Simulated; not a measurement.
# Sn2Cl6, PBE: a self-consistent calculation at fixed positions

Program: an electronic-structure code (development build), plane waves with its own PAW datasets. The cell is a known structure type with other elements put in, then strained and with its atoms displaced. It was generated, and needn't be a real material.

## Input

Lengths are in Å, energies in eV and positions fractional. Keys for the starting density, mixing and convergence are left out.

```yaml
crystal:
  lattice:
    - [2.724801, -2.090642, -5.215629]
    - [0.024169, 3.633188, -5.311122]
    - [4.389158, 5.715673, -0.134559]
  atoms:
    - { symbol: Sn, position: [0.206058, 0.649175, 0.557737] }
    - { symbol: Sn, position: [0.803499, 0.42192, 0.403475] }
    - { symbol: Cl, position: [0.453587, 0.843875, 0.236134] }
    - { symbol: Cl, position: [0.79131, 0.111005, 0.2742] }
    - { symbol: Cl, position: [0.030393, 0.502622, 0.217816] }
    - { symbol: Cl, position: [0.56623, 0.125964, 0.783938] }
    - { symbol: Cl, position: [0.279186, 0.792623, 0.74113] }
    - { symbol: Cl, position: [0.990103, 0.430265, 0.775836] }
kpoints:
  mp_grid: { grid: [4, 4, 3], shift: [0.5, 0.5, 0.5] }
magnetization:
  spin_polarized: false
scf:
  occupations: { method: fermi_dirac }
  lower_state_search: "off"
hamiltonian:
  pseudopotentials: { kind: paw }
  xc: pbe
basis:
  ecutwfc: 420
```

## Result

- Free energy: -18528.2271 eV per cell, -2316.0284 eV per atom (its zero depends on the PAW datasets)
- Energy extrapolated to zero smearing: -18528.1268 eV per cell
- Valence electrons: 70
- k-points at the start of the run: 24
- Spin: not polarised

Electrons near each atom are the smooth valence density's integral over a sphere (radii in Å: Sn 1.40, Cl 1.28). The spheres may overlap, only waves up to 11 Å⁻¹ are summed, and the values aren't ionic charges.

| Atom | Electrons |
|---|---|
| Sn 1 | 12.46 |
| Sn 2 | 12.75 |
| Cl 3 | 6.33 |
| Cl 4 | 6.20 |
| Cl 5 | 6.48 |
| Cl 6 | 6.15 |
| Cl 7 | 6.39 |
| Cl 8 | 6.19 |

Long-wave Fourier components of the smooth valence density, as its integral over the cell times exp(-iG·r), in electrons:

| h k l | d, Å | Re | Im |
|---|---|---|---|
| 0 0 1 | 6.116 | -18.1 | -2.35 |
| 0 1 1 | 5.350 | 8.67 | -2.93 |
| 1 1 0 | 5.240 | 4.15 | -3.02 |
| 1 0 0 | 5.178 | 7.71 | -0.23 |
| 1 1 1 | 4.740 | -20.8 | 2.92 |
| 0 1 0 | 4.723 | -13.7 | 3.60 |
| 1 0 -1 | 4.659 | -19.9 | 3.87 |
| 0 1 2 | 3.569 | 4.15 | 1.54 |
| 1 1 -1 | 3.496 | -0.43 | -0.93 |
| 1 0 1 | 3.492 | 7.65 | -1.50 |
| 1 2 1 | 3.217 | 3.58 | -8.77 |
| 1 -1 -1 | 3.163 | 8.28 | 3.40 |
| 2 1 0 | 3.122 | 5.87 | -4.75 |
| 1 1 2 | 3.071 | 16.7 | 1.28 |

This state isn't known to be the ground state.
